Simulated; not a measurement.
# Zn2Se2, r2SCAN: a self-consistent calculation at fixed positions

Program: an electronic-structure code (development build), plane waves with its own PAW datasets. The cell is a known structure type with other elements put in, then strained and with its atoms displaced. It was generated, and needn't be a real material.

## Input

Lengths are in Å, energies in eV and positions fractional. Keys for the starting density, mixing and convergence are left out.

```yaml
crystal:
  lattice:
    - [4.214449, 0.139879, -0.047617]
    - [-1.986085, 3.604687, 0.025284]
    - [-0.077561, 0.002774, 6.825347]
  atoms:
    - { symbol: Zn, position: [0.347638, 0.691993, 0.987825] }
    - { symbol: Zn, position: [0.675069, 0.319545, 0.498329] }
    - { symbol: Se, position: [0.318829, 0.668125, 0.36686] }
    - { symbol: Se, position: [0.696073, 0.343011, 0.870685] }
kpoints:
  mp_grid: { grid: [5, 5, 3], shift: [0.5, 0.0, 0.0] }
magnetization:
  spin_polarized: false
scf:
  occupations: { method: fermi_dirac, width: 0.0266 }
  lower_state_search: "off"
hamiltonian:
  pseudopotentials: { kind: paw }
  xc: r2scan
basis:
  ecutwfc: 500
```

## Result

- Free energy: -17610.5405 eV per cell, -4402.6351 eV per atom (its zero depends on the PAW datasets)
- Energy extrapolated to zero smearing: -17610.5405 eV per cell
- Valence electrons: 56
- k-points at the start of the run: 38
- Spin: not polarised

Electrons near each atom are the smooth valence density's integral over a sphere (radii in Å: Zn 1.40, Se 1.40). The spheres may overlap, only waves up to 11 Å⁻¹ are summed, and the values aren't ionic charges.

| Atom | Electrons |
|---|---|
| Zn 1 | 11.06 |
| Zn 2 | 11.04 |
| Se 3 | 15.05 |
| Se 4 | 15.08 |

Long-wave Fourier components of the smooth valence density, as its integral over the cell times exp(-iG·r), in electrons:

| h k l | d, Å | Re | Im |
|---|---|---|---|
| 0 0 1 | 6.824 | 0.21 | 0.46 |
| 1 0 0 | 3.758 | -18.9 | 1.12 |
| 0 1 0 | 3.669 | -20.0 | 0.71 |
| 1 -1 0 | 3.550 | -24.9 | 0.54 |
| 0 0 2 | 3.412 | 15.9 | 25.0 |
| 1 0 -1 | 3.319 | 14.7 | -0.93 |
| 1 0 1 | 3.265 | -15.4 | -0.04 |
| 0 1 1 | 3.234 | 13.6 | 2.19 |
| 0 1 -1 | 3.229 | -13.6 | 3.41 |
| 1 -1 -1 | 3.175 | -12.5 | 2.00 |
| 1 -1 1 | 3.123 | 12.8 | 1.29 |
| 1 0 -2 | 2.551 | -7.68 | 9.02 |
| 1 0 2 | 2.502 | -6.73 | -6.85 |
| 0 1 2 | 2.501 | -6.35 | -10.6 |

This state isn't known to be the ground state.
